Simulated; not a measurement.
# K2Zn2Sb2, PBE: a self-consistent calculation at fixed positions

Program: an electronic-structure code (development build), plane waves with its own PAW datasets. The cell matches entry 7221375 of the Crystallography Open Database, at 1.028 times its volume per atom.

## Input

Lengths are in Å, energies in eV and positions fractional. Keys for the starting density, mixing and convergence are left out.

```yaml
crystal:
  lattice:
    - [4.581652, 0.0, 0.0]
    - [-2.290826, 3.967832, 0.0]
    - [0.0, 0.0, 10.596332]
  atoms:
    - { symbol: K, position: [0.0, 0.0, 0.0] }
    - { symbol: K, position: [0.0, 0.0, 0.5] }
    - { symbol: Zn, position: [0.3333, 0.6667, 0.75] }
    - { symbol: Zn, position: [0.6666, 0.3333, 0.25] }
    - { symbol: Sb, position: [0.3333, 0.6667, 0.25] }
    - { symbol: Sb, position: [0.6666, 0.3333, 0.75] }
kpoints:
  mp_grid: { grid: [5, 5, 2], shift: [0.0, 0.0, 0.0] }
magnetization:
  spin_polarized: false
scf:
  occupations: { method: fermi_dirac }
  lower_state_search: "off"
hamiltonian:
  pseudopotentials: { kind: paw }
  xc: pbe
basis:
  ecutwfc: 420
```

## Result

- Free energy: -22684.9923 eV per cell, -3780.8320 eV per atom (its zero depends on the PAW datasets)
- Energy extrapolated to zero smearing: -22684.9874 eV per cell
- Valence electrons: 72
- k-points at the start of the run: 18
- Spin: not polarised

Electrons near each atom are the smooth valence density's integral over a sphere (radii in Å: K 1.40, Zn 1.40, Sb 1.40). The spheres may overlap, only waves up to 11 Å⁻¹ are summed, and the values aren't ionic charges.

| Atom | Electrons |
|---|---|
| K 1 | 7.88 |
| K 2 | 7.88 |
| Zn 3 | 11.18 |
| Zn 4 | 11.18 |
| Sb 5 | 13.21 |
| Sb 6 | 13.21 |

Long-wave Fourier components of the smooth valence density, as its integral over the cell times exp(-iG·r), in electrons:

| h k l | d, Å | Re | Im |
|---|---|---|---|
| 0 0 2 | 5.298 | -31.7 | 0.00 |
| 0 1 0 | 3.968 | -8.10 | 0.00 |
| 1 0 0 | 3.968 | -8.11 | -0.01 |
| 1 -1 0 | 3.968 | -8.11 | -0.01 |
| 0 1 1 | 3.716 | 1.99 | 0.00 |
| 0 1 -1 | 3.716 | -1.99 | 0.00 |
| 1 0 1 | 3.716 | -1.99 | 0.00 |
| 1 0 -1 | 3.716 | 1.99 | 0.00 |
| 1 -1 1 | 3.716 | 1.99 | 0.00 |
| 1 -1 -1 | 3.716 | -1.99 | 0.00 |
| 0 1 2 | 3.176 | 28.6 | 0.00 |
| 0 1 -2 | 3.176 | 28.6 | 0.00 |
| 1 0 2 | 3.176 | 28.6 | 0.01 |
| 1 0 -2 | 3.176 | 28.6 | 0.01 |

This state isn't known to be the ground state.
